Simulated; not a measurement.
# V3B2Pr, a composed functional: a self-consistent calculation at fixed positions

Program: an electronic-structure code (development build), plane waves with its own PAW datasets. The cell is a known structure type with other elements put in, at an estimated volume. It was generated, and needn't be a real material.

## Input

Lengths are in Å, energies in eV and positions fractional. Keys for the starting density, mixing and convergence are left out.

```yaml
crystal:
  lattice:
    - [5.57282028, 0.0, 0.0]
    - [-2.78641014, 4.82620603, 0.0]
    - [0.0, 0.0, 3.09489166]
  atoms:
    - { symbol: V, position: [0.5, 0.0, 0.5] }
    - { symbol: V, position: [0.5, 0.5, 0.5] }
    - { symbol: V, position: [0.0, 0.5, 0.5] }
    - { symbol: B, position: [0.3333, 0.6667, 0.0] }
    - { symbol: B, position: [0.6666, 0.3333, 0.0] }
    - { symbol: Pr, position: [0.0, 0.0, 0.0] }
kpoints:
  mp_grid: { grid: [4, 4, 6], shift: [0.0, 0.0, 0.5] }
magnetization:
  spin_polarized: false
scf:
  occupations: { method: fermi_dirac }
  lower_state_search: "off"
hamiltonian:
  pseudopotentials: { kind: paw }
  xc: { exchange: slater, correlation: lyp }
basis:
  ecutwfc: 420
```

## Result

- Free energy: -15481.9442 eV per cell, -2580.3240 eV per atom (its zero depends on the PAW datasets)
- Energy extrapolated to zero smearing: -15481.7340 eV per cell
- Valence electrons: 58
- k-points at the start of the run: 21
- Spin: not polarised

Electrons near each atom are the smooth valence density's integral over a sphere (radii in Å: V 1.40, B 1.15, Pr 1.40). The spheres may overlap, only waves up to 11 Å⁻¹ are summed, and the values aren't ionic charges.

| Atom | Electrons |
|---|---|
| V 1 | 12.46 |
| V 2 | 12.46 |
| V 3 | 12.46 |
| B 4 | 2.94 |
| B 5 | 2.94 |
| Pr 6 | 10.57 |

Long-wave Fourier components of the smooth valence density, as its integral over the cell times exp(-iG·r), in electrons:

| h k l | d, Å | Re | Im |
|---|---|---|---|
| 0 1 0 | 4.826 | -3.92 | 0.00 |
| 1 0 0 | 4.826 | -3.92 | 0.00 |
| 1 -1 0 | 4.826 | -3.92 | 0.00 |
| 0 0 1 | 3.095 | -16.9 | 0.00 |
| 1 1 0 | 2.786 | -0.33 | 0.00 |
| 1 -2 0 | 2.786 | -0.33 | 0.00 |
| 2 -1 0 | 2.786 | -0.33 | 0.00 |
| 0 1 1 | 2.605 | 10.7 | 0.00 |
| 0 1 -1 | 2.605 | 10.7 | 0.00 |
| 1 0 1 | 2.605 | 10.7 | 0.00 |
| 1 0 -1 | 2.605 | 10.7 | 0.00 |
| 1 -1 1 | 2.605 | 10.7 | 0.00 |
| 1 -1 -1 | 2.605 | 10.7 | 0.00 |
| 0 2 0 | 2.413 | 23.5 | 0.00 |

This state isn't known to be the ground state.
